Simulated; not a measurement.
# As2Lu, PBE: a self-consistent calculation at fixed positions

Program: an electronic-structure code (development build), plane waves with its own PAW datasets. The cell is a known structure type with other elements put in, then strained and with its atoms displaced. It was generated, and needn't be a real material.

## Input

Lengths are in Å, energies in eV and positions fractional. Keys for the starting density, mixing and convergence are left out.

```yaml
crystal:
  lattice:
    - [3.909821, 0.021122, 0.051348]
    - [-1.936618, 3.300213, -0.083267]
    - [0.058658, -0.075972, 4.350972]
  atoms:
    - { symbol: As, position: [0.317753, 0.673656, 0.48444] }
    - { symbol: As, position: [0.720727, 0.360269, 0.505112] }
    - { symbol: Lu, position: [0.989438, 0.963229, 0.014519] }
kpoints:
  mp_grid: { grid: [5, 5, 4], shift: [0.5, 0.0, 0.0] }
magnetization:
  spin_polarized: false
scf:
  occupations: { method: fermi_dirac }
  lower_state_search: "off"
hamiltonian:
  pseudopotentials: { kind: paw }
  xc: pbe
basis:
  ecutwfc: 420
```

## Result

- Free energy: -24442.8006 eV per cell, -8147.6002 eV per atom (its zero depends on the PAW datasets)
- Energy extrapolated to zero smearing: -24442.7787 eV per cell
- Valence electrons: 55
- k-points at the start of the run: 51
- Spin: not polarised

Electrons near each atom are the smooth valence density's integral over a sphere (radii in Å: As 1.40, Lu 1.40). The spheres may overlap, only waves up to 11 Å⁻¹ are summed, and the values aren't ionic charges.

| Atom | Electrons |
|---|---|
| As 1 | 14.92 |
| As 2 | 14.92 |
| Lu 3 | 22.89 |

Long-wave Fourier components of the smooth valence density, as its integral over the cell times exp(-iG·r), in electrons:

| h k l | d, Å | Re | Im |
|---|---|---|---|
| 0 0 1 | 4.348 | -3.93 | -2.67 |
| 1 0 0 | 3.383 | 11.8 | 2.02 |
| 1 -1 0 | 3.349 | 4.40 | -2.81 |
| 0 1 0 | 3.309 | 5.81 | 5.44 |
| 1 -1 1 | 2.707 | 28.3 | -3.85 |
| 0 1 -1 | 2.679 | 24.3 | 3.80 |
| 1 0 1 | 2.677 | 20.3 | -0.80 |
| 1 0 -1 | 2.663 | 22.3 | 1.49 |
| 1 -1 -1 | 2.602 | 26.1 | -1.64 |
| 0 1 1 | 2.590 | 26.4 | 1.36 |
| 0 0 2 | 2.174 | 28.7 | -1.46 |
| 2 -1 0 | 1.954 | 25.1 | -2.96 |
| 1 1 0 | 1.931 | 24.5 | 0.54 |
| 1 -2 0 | 1.912 | 24.6 | -3.34 |

This state isn't known to be the ground state.
